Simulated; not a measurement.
# Eu2As2Ag2, r2SCAN: a self-consistent calculation at fixed positions

Program: an electronic-structure code (development build), plane waves with its own PAW datasets. The cell is a slab in vacuum. It was generated, and needn't be a real material.

## Input

Lengths are in Å, energies in eV and positions fractional. Keys for the starting density, mixing and convergence are left out.

```yaml
crystal:
  lattice:
    - [4.521212, 0.0, 0.0]
    - [2.060203, 8.829148, 0.0]
    - [0.0, 0.0, 14.153508]
  atoms:
    - { symbol: Eu, position: [0.119281, 0.036563, 0.063202], spin: 7.0 }
    - { symbol: Eu, position: [0.33763, 0.63565, 0.191839], spin: 7.0 }
    - { symbol: As, position: [0.424734, 0.310465, 0.07488] }
    - { symbol: As, position: [0.758317, 0.77564, 0.04232] }
    - { symbol: Ag, position: [0.665358, 0.8959, 0.200816] }
    - { symbol: Ag, position: [0.956706, 0.369312, 0.180391] }
kpoints:
  mp_grid: { grid: [4, 2, 1], shift: [0.5, 0.5, 0.0] }
magnetization:
  spin_polarized: true
scf:
  occupations: { method: gaussian, width: 0.0223 }
  lower_state_search: "off"
hamiltonian:
  pseudopotentials: { kind: paw }
  xc: r2scan
basis:
  ecutwfc: 500
```

## Result

- Free energy: -42496.8509 eV per cell, -7082.8085 eV per atom (its zero depends on the PAW datasets)
- Energy extrapolated to zero smearing: -42496.8509 eV per cell
- Valence electrons: 102
- k-points at the start of the run: 4
- Spin: collinear
- Total spin moment of the cell: about 14.0 μB

Electrons near each atom are the smooth valence density's integral over a sphere (radii in Å: Eu 1.40, As 1.40, Ag 1.40). The spheres may overlap, only waves up to 11 Å⁻¹ are summed, and the values aren't ionic charges. The spin moments are the program's own, from other spheres that don't overlap.

| Atom | Electrons | Spin moment, μB |
|---|---|---|
| Eu 1 | 14.72 | 6.81 |
| Eu 2 | 14.75 | 6.87 |
| As 3 | 13.89 | -0.11 |
| As 4 | 13.94 | -0.05 |
| Ag 5 | 18.08 | 0.01 |
| Ag 6 | 18.01 | -0.01 |

Long-wave Fourier components of the smooth valence density, as its integral over the cell times exp(-iG·r), in electrons:

| h k l | d, Å | Re | Im |
|---|---|---|---|
| 0 0 1 | 14.153 | 62.0 | -66.8 |
| 0 1 0 | 8.829 | 3.84 | 6.70 |
| 0 1 1 | 7.491 | 11.9 | 3.32 |
| 0 1 -1 | 7.491 | 1.10 | -2.24 |
| 0 0 2 | 7.077 | -5.90 | -62.7 |
| 0 1 2 | 5.522 | 9.54 | -5.83 |
| 0 1 -2 | 5.522 | 13.6 | -6.64 |
| 0 0 3 | 4.718 | -24.2 | -14.2 |
| 0 2 0 | 4.415 | -8.30 | 25.1 |
| 1 0 0 | 4.403 | -0.80 | 5.07 |
| 1 1 0 | 4.355 | -15.5 | -1.22 |
| 0 2 1 | 4.214 | 10.6 | 14.4 |
| 0 2 -1 | 4.214 | -27.8 | 11.1 |
| 1 0 1 | 4.204 | 4.64 | 2.40 |

This state isn't known to be the ground state.
